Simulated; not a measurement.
# Li2Rh2Sn8, PBE: a self-consistent calculation at fixed positions

Program: an electronic-structure code (development build), plane waves with its own PAW datasets. The cell matches entry 1536690 of the Crystallography Open Database, at 1.005 times its volume per atom.

## Input

Lengths are in Å, energies in eV and positions fractional. Keys for the starting density, mixing and convergence are left out.

```yaml
crystal:
  lattice:
    - [0.0, 6.598725, 0.0]
    - [6.598725, 0.0, 0.0]
    - [3.299363, 3.299363, -5.691855]
  atoms:
    - { symbol: Li, position: [0.0, 0.0, 0.0] }
    - { symbol: Li, position: [0.5, 0.5, 0.0] }
    - { symbol: Rh, position: [0.25, 0.25, 0.5] }
    - { symbol: Rh, position: [0.75, 0.75, 0.5] }
    - { symbol: Sn, position: [0.70492, 0.52566, 0.26942] }
    - { symbol: Sn, position: [0.52566, 0.02566, 0.26942] }
    - { symbol: Sn, position: [0.02566, 0.20492, 0.26942] }
    - { symbol: Sn, position: [0.20492, 0.70492, 0.26942] }
    - { symbol: Sn, position: [0.79508, 0.29508, 0.73058] }
    - { symbol: Sn, position: [0.97434, 0.79508, 0.73058] }
    - { symbol: Sn, position: [0.47434, 0.97434, 0.73058] }
    - { symbol: Sn, position: [0.29508, 0.47434, 0.73058] }
kpoints:
  mp_grid: { grid: [3, 3, 3], shift: [0.0, 0.0, 0.5] }
magnetization:
  spin_polarized: false
scf:
  occupations: { method: fermi_dirac }
  lower_state_search: "off"
hamiltonian:
  pseudopotentials: { kind: paw }
  xc: pbe
basis:
  ecutwfc: 420
```

## Result

- Free energy: -61412.9238 eV per cell, -5117.7436 eV per atom (its zero depends on the PAW datasets)
- Energy extrapolated to zero smearing: -61412.8759 eV per cell
- Valence electrons: 152
- k-points at the start of the run: 6
- Spin: not polarised

Electrons near each atom are the smooth valence density's integral over a sphere (radii in Å: Li 1.40, Rh 1.40, Sn 1.40). The spheres may overlap, only waves up to 11 Å⁻¹ are summed, and the values aren't ionic charges.

| Atom | Electrons |
|---|---|
| Li 1 | 2.85 |
| Li 2 | 2.85 |
| Rh 3 | 16.32 |
| Rh 4 | 16.32 |
| Sn 5 | 12.27 |
| Sn 6 | 12.27 |
| Sn 7 | 12.27 |
| Sn 8 | 12.27 |
| Sn 9 | 12.27 |
| Sn 10 | 12.27 |
| Sn 11 | 12.27 |
| Sn 12 | 12.27 |

Long-wave Fourier components of the smooth valence density, as its integral over the cell times exp(-iG·r), in electrons:

| h k l | d, Å | Re | Im |
|---|---|---|---|
| 0 0 1 | 5.692 | -36.1 | 0.00 |
| 1 -1 0 | 4.666 | 7.78 | 0.00 |
| 1 1 1 | 4.666 | 7.78 | 0.00 |
| 1 1 0 | 3.608 | -17.9 | 0.00 |
| 1 -1 1 | 3.608 | -17.9 | 0.00 |
| 1 -1 -1 | 3.608 | -17.9 | 0.00 |
| 1 1 2 | 3.608 | -17.9 | 0.00 |
| 0 2 1 | 3.299 | -3.08 | 0.00 |
| 2 0 1 | 3.299 | -3.08 | 0.00 |
| 1 2 1 | 2.857 | 31.6 | 0.00 |
| 1 2 2 | 2.857 | 31.6 | 0.00 |
| 1 -2 0 | 2.857 | -31.6 | 0.00 |
| 1 -2 -1 | 2.857 | -31.6 | 0.00 |
| 2 1 1 | 2.857 | -31.6 | 0.00 |

This state isn't known to be the ground state.
